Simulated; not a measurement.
# Lu2F8Cu2Ru4Si2O8, RPBE: a self-consistent calculation at fixed positions

Program: an electronic-structure code (development build), plane waves with its own PAW datasets. The cell is a stack of two films. It was generated, and needn't be a real material.

## Input

Lengths are in Å, energies in eV and positions fractional. Keys for the starting density, mixing and convergence are left out.

```yaml
crystal:
  lattice:
    - [5.893566, -0.203827, -0.037113]
    - [2.750434, 5.500717, 0.038425]
    - [-0.067786, 0.108039, 10.55416]
  atoms:
    - { symbol: Lu, position: [0.037059, 0.951708, 0.06204] }
    - { symbol: Lu, position: [0.429193, 0.171485, 0.291706] }
    - { symbol: F, position: [0.944803, 0.445379, 0.313188] }
    - { symbol: F, position: [0.253778, 0.219888, 0.081982] }
    - { symbol: F, position: [0.698921, 0.30609, 0.161955] }
    - { symbol: F, position: [0.43215, 0.519783, 0.383982] }
    - { symbol: F, position: [0.230024, 0.895153, 0.27743] }
    - { symbol: F, position: [0.508315, 0.681531, 0.0366] }
    - { symbol: F, position: [0.826882, 0.038569, 0.436411] }
    - { symbol: F, position: [0.751634, 0.833122, 0.199129] }
    - { symbol: Cu, position: [0.743694, 0.554487, 0.173737] }
    - { symbol: Cu, position: [0.12085, 0.782872, 0.407703] }
    - { symbol: Ru, position: [0.823346, 0.276599, 0.896643] }
    - { symbol: Ru, position: [0.321212, 0.276727, 0.894107] }
    - { symbol: Ru, position: [0.649741, 0.115977, 0.672953] }
    - { symbol: Ru, position: [0.829143, 0.782199, 0.89388] }
    - { symbol: Si, position: [0.004189, 0.442838, 0.609576] }
    - { symbol: Si, position: [0.323787, 0.775679, 0.721762] }
    - { symbol: O, position: [0.479979, 0.933796, 0.772777] }
    - { symbol: O, position: [0.321131, 0.285328, 0.553559] }
    - { symbol: O, position: [0.318323, 0.78625, 0.562483] }
    - { symbol: O, position: [0.838688, 0.752041, 0.560739] }
    - { symbol: O, position: [0.017315, 0.949507, 0.780316] }
    - { symbol: O, position: [0.855771, 0.278764, 0.557579] }
    - { symbol: O, position: [0.478811, 0.474343, 0.777868] }
    - { symbol: O, position: [0.993813, 0.449764, 0.767474] }
kpoints:
  mp_grid: { grid: [4, 3, 2], shift: [0.0, 0.5, 0.0] }
magnetization:
  spin_polarized: false
scf:
  occupations: { method: methfessel_paxton, width: 0.0174 }
  lower_state_search: "off"
hamiltonian:
  pseudopotentials: { kind: paw }
  xc: rpbe
basis:
  ecutwfc: 420
```

## Result

- Free energy: -78599.8346 eV per cell, -3023.0706 eV per atom (its zero depends on the PAW datasets)
- Energy extrapolated to zero smearing: -78599.8345 eV per cell
- Valence electrons: 264
- k-points at the start of the run: 14
- Spin: not polarised

Electrons near each atom are the smooth valence density's integral over a sphere (radii in Å: Lu 1.40, F 0.96, Cu 1.40, Ru 1.40, Si 1.40, O 0.95). The spheres may overlap, only waves up to 11 Å⁻¹ are summed, and the values aren't ionic charges.

| Atom | Electrons |
|---|---|
| Lu 1 | 22.94 |
| Lu 2 | 22.47 |
| F 3 | 6.71 |
| F 4 | 6.72 |
| F 5 | 6.84 |
| F 6 | 6.69 |
| F 7 | 6.78 |
| F 8 | 6.69 |
| F 9 | 6.71 |
| F 10 | 6.78 |
| Cu 11 | 20.34 |
| Cu 12 | 19.40 |
| Ru 13 | 14.96 |
| Ru 14 | 14.80 |
| Ru 15 | 14.73 |
| Ru 16 | 14.88 |
| Si 17 | 5.56 |
| Si 18 | 5.58 |
| O 19 | 5.77 |
| O 20 | 5.60 |
| O 21 | 5.68 |
| O 22 | 5.55 |
| O 23 | 5.67 |
| O 24 | 5.66 |
| O 25 | 5.68 |
| O 26 | 5.75 |

Long-wave Fourier components of the smooth valence density, as its integral over the cell times exp(-iG·r), in electrons:

| h k l | d, Å | Re | Im |
|---|---|---|---|
| 0 0 1 | 10.552 | 19.3 | -17.5 |
| 0 1 0 | 5.592 | 21.6 | -9.09 |
| 1 0 0 | 5.362 | 10.7 | 14.1 |
| 0 0 2 | 5.276 | -13.8 | 13.6 |
| 1 1 0 | 5.064 | 10.9 | 17.5 |
| 0 1 1 | 4.982 | 12.4 | -4.39 |
| 0 1 -1 | 4.901 | -9.24 | -8.79 |
| 1 0 -1 | 4.819 | 20.0 | 15.3 |
| 1 0 1 | 4.742 | 1.16 | 19.5 |
| 1 1 -1 | 4.567 | 8.02 | -21.4 |
| 1 1 1 | 4.563 | -17.2 | -26.2 |
| 0 1 2 | 3.876 | 12.6 | 13.7 |
| 0 1 -2 | 3.800 | 5.44 | 20.8 |
| 1 0 -2 | 3.799 | 8.56 | -15.4 |

This state isn't known to be the ground state.
